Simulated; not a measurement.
# B2Re, r2SCAN: a self-consistent calculation at fixed positions

Program: an electronic-structure code (development build), plane waves with its own PAW datasets. The cell is a known structure type with other elements put in, at an estimated volume. It was generated, and needn't be a real material.

## Input

Lengths are in Å, energies in eV and positions fractional. Keys for the starting density, mixing and convergence are left out.

```yaml
crystal:
  lattice:
    - [0.0, 2.682062, 0.0]
    - [2.668413, 0.0, 0.0]
    - [1.334207, 1.341031, -3.274522]
  atoms:
    - { symbol: B, position: [0.339, 0.339, 0.322] }
    - { symbol: B, position: [0.661, 0.661, 0.678] }
    - { symbol: Re, position: [0.0, 0.0, 0.0] }
kpoints:
  mp_grid: { grid: [7, 7, 6], shift: [0.0, 0.0, 0.5] }
magnetization:
  spin_polarized: false
scf:
  occupations: { method: fermi_dirac }
  lower_state_search: "off"
hamiltonian:
  pseudopotentials: { kind: paw }
  xc: r2scan
basis:
  ecutwfc: 500
```

## Result

- Free energy: -11191.9994 eV per cell, -3730.6665 eV per atom (its zero depends on the PAW datasets)
- Energy extrapolated to zero smearing: -11191.9731 eV per cell
- Valence electrons: 21
- k-points at the start of the run: 147
- Spin: not polarised

Electrons near each atom are the smooth valence density's integral over a sphere (radii in Å: B 1.15, Re 1.40). The spheres may overlap, only waves up to 11 Å⁻¹ are summed, and the values aren't ionic charges.

| Atom | Electrons |
|---|---|
| B 1 | 3.47 |
| B 2 | 3.47 |
| Re 3 | 15.02 |

Long-wave Fourier components of the smooth valence density, as the integral over the cell of the density times exp(-iG·r), in electrons:

| h k l | d, Å | Re | Im |
|---|---|---|---|
| 0 0 1 | 3.275 | 7.65 | 0.00 |
| 1 0 0 | 2.482 | 5.54 | 0.00 |
| 1 0 1 | 2.482 | 5.54 | 0.00 |
| 0 1 0 | 2.471 | 5.50 | 0.00 |
| 0 1 1 | 2.471 | 5.50 | 0.00 |
| 1 -1 0 | 1.892 | 4.87 | 0.00 |
| 1 1 1 | 1.892 | 4.88 | 0.00 |
| 1 0 2 | 1.693 | 3.50 | 0.00 |
| 1 0 -1 | 1.693 | 3.50 | 0.00 |
| 0 1 2 | 1.690 | 3.48 | 0.00 |
| 0 1 -1 | 1.690 | 3.48 | 0.00 |
| 1 -1 1 | 1.638 | 2.77 | 0.00 |
| 1 -1 -1 | 1.638 | 2.77 | 0.00 |
| 1 1 0 | 1.638 | 2.77 | 0.00 |

This state isn't known to be the ground state.
